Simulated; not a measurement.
# Rh2YSi2, r2SCAN: a self-consistent calculation at fixed positions

Program: an electronic-structure code (development build), plane waves with its own PAW datasets. The cell is a slab in vacuum. It was generated, and needn't be a real material.

## Input

Lengths are in Å, energies in eV and positions fractional. Keys for the starting density, mixing and convergence are left out.

```yaml
crystal:
  lattice:
    - [4.023527, 0.0, 0.0]
    - [1.962064, 5.340519, 0.0]
    - [0.0, 0.0, 19.95334135]
  atoms:
    - { symbol: Rh, position: [0.203071, 0.657822, 0.52518334] }
    - { symbol: Rh, position: [0.740922, 0.497957, 0.42599382] }
    - { symbol: "Y", position: [0.889875, 0.150588, 0.57400619] }
    - { symbol: Si, position: [0.339024, 0.286989, 0.44276695] }
    - { symbol: Si, position: [0.597124, 0.905364, 0.50046869] }
kpoints:
  mp_grid: { grid: [5, 4, 1], shift: [0.5, 0.0, 0.0] }
magnetization:
  spin_polarized: false
scf:
  occupations: { method: fermi_dirac, width: 0.0657 }
  lower_state_search: "off"
hamiltonian:
  pseudopotentials: { kind: paw }
  xc: r2scan
efield:
  axis: 3
  dipole_correction: true
basis:
  ecutwfc: 500
```

## Result

- Free energy: -17966.9498 eV per cell, -3593.3900 eV per atom (its zero depends on the PAW datasets)
- Energy extrapolated to zero smearing: -17966.9087 eV per cell
- Valence electrons: 53
- k-points at the start of the run: 11
- Spin: not polarised

Electrons near each atom are the smooth valence density's integral over a sphere (radii in Å: Rh 1.40, Y 1.40, Si 1.40). The spheres may overlap, only waves up to 11 Å⁻¹ are summed, and the values aren't ionic charges.

| Atom | Electrons |
|---|---|
| Rh 1 | 16.24 |
| Rh 2 | 16.23 |
| Y 3 | 8.82 |
| Si 4 | 3.52 |
| Si 5 | 3.57 |

Long-wave Fourier components of the smooth valence density, as its integral over the cell times exp(-iG·r), in electrons:

| h k l | d, Å | Re | Im |
|---|---|---|---|
| 0 0 1 | 19.953 | -48.8 | -1.48 |
| 0 0 2 | 9.977 | 37.5 | 2.27 |
| 0 0 3 | 6.651 | -22.7 | -1.79 |
| 0 1 0 | 5.340 | -16.1 | 4.42 |
| 0 1 1 | 5.159 | 14.7 | 2.30 |
| 0 1 -1 | 5.159 | 15.0 | -12.5 |
| 0 0 4 | 4.988 | 8.24 | -0.11 |
| 0 1 2 | 4.708 | -10.7 | -5.78 |
| 0 1 -2 | 4.708 | -11.9 | 19.5 |
| 0 1 3 | 4.164 | 4.94 | 5.32 |
| 0 1 -3 | 4.164 | 7.97 | -23.1 |
| 0 0 5 | 3.991 | 2.87 | 3.05 |
| 1 0 0 | 3.777 | 5.58 | 4.05 |
| 1 1 0 | 3.754 | 12.2 | -3.11 |

This state isn't known to be the ground state.
